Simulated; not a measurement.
# Se8In4Tl4, a composed functional: a self-consistent calculation at fixed positions

Program: an electronic-structure code (development build), plane waves with its own PAW datasets. The cell is a slab in vacuum. It was generated, and needn't be a real material.

## Input

Lengths are in Å, energies in eV and positions fractional. Keys for the starting density, mixing and convergence are left out.

```yaml
crystal:
  lattice:
    - [6.511378, 0.0, 0.0]
    - [1.734969, 6.27952, 0.0]
    - [0.0, 0.0, 19.991928]
  atoms:
    - { symbol: Se, position: [0.194191, 0.84317, 0.211434] }
    - { symbol: Se, position: [0.615973, 0.268924, 0.467419] }
    - { symbol: Se, position: [0.640558, 0.983093, 0.082404] }
    - { symbol: Se, position: [0.060058, 0.403112, 0.340368] }
    - { symbol: Se, position: [0.223508, 0.573627, 0.044447] }
    - { symbol: Se, position: [0.650672, 0.990013, 0.296298] }
    - { symbol: Se, position: [0.786032, 0.434521, 0.172145] }
    - { symbol: Se, position: [0.202561, 0.854206, 0.429242] }
    - { symbol: In, position: [0.316038, 0.317572, 0.19182] }
    - { symbol: In, position: [0.730355, 0.729476, 0.447628] }
    - { symbol: In, position: [0.108388, 0.101925, 0.06486] }
    - { symbol: In, position: [0.524328, 0.525332, 0.320764] }
    - { symbol: Tl, position: [0.603234, 0.610278, 0.06487] }
    - { symbol: Tl, position: [0.026983, 0.014733, 0.321051] }
    - { symbol: Tl, position: [0.810153, 0.815779, 0.190091] }
    - { symbol: Tl, position: [0.234528, 0.235758, 0.447861] }
kpoints:
  mp_grid: { grid: [3, 3, 1], shift: [0.5, 0.0, 0.0] }
magnetization:
  spin_polarized: false
scf:
  occupations: { method: fermi_dirac }
  lower_state_search: "off"
hamiltonian:
  pseudopotentials: { kind: paw }
  xc: { exchange: { slater: 0.54, rpw86: 0.46 }, correlation: lyp }
basis:
  ecutwfc: 420
```

## Result

- Free energy: -110399.0549 eV per cell, -6899.9409 eV per atom (its zero depends on the PAW datasets)
- Energy extrapolated to zero smearing: -110398.9898 eV per cell
- Valence electrons: 232
- k-points at the start of the run: 5
- Spin: not polarised

Electrons near each atom are the smooth valence density's integral over a sphere (radii in Å: Se 1.40, In 1.40, Tl 1.40). The spheres may overlap, only waves up to 11 Å⁻¹ are summed, and the values aren't ionic charges.

| Atom | Electrons |
|---|---|
| Se 1 | 15.02 |
| Se 2 | 14.83 |
| Se 3 | 15.03 |
| Se 4 | 15.01 |
| Se 5 | 14.83 |
| Se 6 | 15.07 |
| Se 7 | 15.03 |
| Se 8 | 15.00 |
| In 9 | 11.26 |
| In 10 | 11.23 |
| In 11 | 11.23 |
| In 12 | 11.26 |
| Tl 13 | 11.39 |
| Tl 14 | 11.50 |
| Tl 15 | 11.54 |
| Tl 16 | 11.38 |

Long-wave Fourier components of the smooth valence density, as its integral over the cell times exp(-iG·r), in electrons:

| h k l | d, Å | Re | Im |
|---|---|---|---|
| 0 0 1 | 19.992 | -5.11 | -145 |
| 0 0 2 | 9.996 | 5.90 | -1.21 |
| 0 0 3 | 6.664 | -6.97 | -52.9 |
| 0 1 0 | 6.279 | 5.54 | 5.07 |
| 1 0 0 | 6.276 | -1.29 | -0.86 |
| 0 1 1 | 5.991 | -1.67 | 8.90 |
| 0 1 -1 | 5.991 | -13.1 | 22.0 |
| 1 0 1 | 5.988 | 2.57 | -4.53 |
| 1 0 -1 | 5.988 | -3.96 | 7.11 |
| 0 1 2 | 5.317 | 2.73 | 0.11 |
| 0 1 -2 | 5.317 | -14.3 | -8.29 |
| 1 0 2 | 5.315 | -1.94 | -1.50 |
| 1 0 -2 | 5.315 | -25.8 | -16.9 |
| 1 1 0 | 5.183 | 1.92 | 2.97 |

This state isn't known to be the ground state.
